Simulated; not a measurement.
# Ga6C6, a composed functional: a self-consistent calculation at fixed positions

Program: an electronic-structure code (development build), plane waves with its own PAW datasets. The cell is a known structure type with other elements put in, at an estimated volume, with no exact symmetry. It was generated, and needn't be a real material.

## Input

Lengths are in Å, energies in eV and positions fractional. Keys for the starting density, mixing and convergence are left out.

```yaml
crystal:
  lattice:
    - [1.62721342, 2.74710421, 0.02174778]
    - [-1.66995507, 2.77178016, -0.00310101]
    - [0.12198223, 0.05284923, 16.2117142]
  atoms:
    - { symbol: Ga, position: [0.969371, 0.982896, 0.000834] }
    - { symbol: Ga, position: [0.016593, 0.998775, 0.505159] }
    - { symbol: Ga, position: [0.299623, 0.350525, 0.167744] }
    - { symbol: Ga, position: [0.640387, 0.709458, 0.667284] }
    - { symbol: Ga, position: [0.594851, 0.695479, 0.338662] }
    - { symbol: Ga, position: [0.307385, 0.3869, 0.844186] }
    - { symbol: C, position: [0.37105, 0.250891, 0.046362] }
    - { symbol: C, position: [0.600694, 0.640461, 0.543546] }
    - { symbol: C, position: [0.655337, 0.694696, 0.199132] }
    - { symbol: C, position: [0.317548, 0.382641, 0.712866] }
    - { symbol: C, position: [0.995096, 0.012559, 0.375079] }
    - { symbol: C, position: [0.972275, 0.025813, 0.879654] }
kpoints:
  mp_grid: { grid: [6, 6, 2], shift: [0.5, 0.5, 0.5] }
magnetization:
  spin_polarized: false
scf:
  occupations: { method: cold, width: 0.0219 }
  lower_state_search: "off"
hamiltonian:
  pseudopotentials: { kind: paw }
  xc: { exchange: { rpw86: 0.31, pbe: 0.69 }, correlation: lda }
basis:
  ecutwfc: 420
```

## Result

- Free energy: -24490.5623 eV per cell, -2040.8802 eV per atom (its zero depends on the PAW datasets)
- Energy extrapolated to zero smearing: -24490.5625 eV per cell
- Valence electrons: 102
- k-points at the start of the run: 36
- Spin: not polarised

Electrons near each atom are the smooth valence density's integral over a sphere (radii in Å: Ga 1.40, C 1.06). The spheres may overlap, only waves up to 11 Å⁻¹ are summed, and the values aren't ionic charges.

| Atom | Electrons |
|---|---|
| Ga 1 | 12.89 |
| Ga 2 | 12.88 |
| Ga 3 | 13.00 |
| Ga 4 | 12.71 |
| Ga 5 | 12.75 |
| Ga 6 | 12.80 |
| C 7 | 3.88 |
| C 8 | 3.96 |
| C 9 | 3.85 |
| C 10 | 3.76 |
| C 11 | 3.92 |
| C 12 | 3.93 |

Long-wave Fourier components of the smooth valence density, as its integral over the cell times exp(-iG·r), in electrons:

| h k l | d, Å | Re | Im |
|---|---|---|---|
| 0 0 1 | 16.210 | 0.73 | 0.03 |
| 0 0 2 | 8.105 | 2.15 | -0.11 |
| 0 0 3 | 5.403 | -0.32 | 1.60 |
| 0 0 4 | 4.053 | -3.92 | 1.37 |
| 0 0 5 | 3.242 | -1.59 | 2.15 |
| 0 1 0 | 2.849 | 1.21 | 4.49 |
| 1 0 0 | 2.811 | -2.32 | -4.10 |
| 0 1 -1 | 2.811 | -2.80 | -15.9 |
| 0 1 1 | 2.802 | -1.33 | -18.9 |
| 1 0 1 | 2.777 | 4.17 | -12.0 |
| 1 0 -1 | 2.762 | 2.96 | -14.9 |
| 1 1 0 | 2.759 | 2.69 | 0.98 |
| 1 1 1 | 2.723 | -7.08 | 22.5 |
| 1 1 -1 | 2.717 | 1.71 | 21.2 |

This state isn't known to be the ground state.
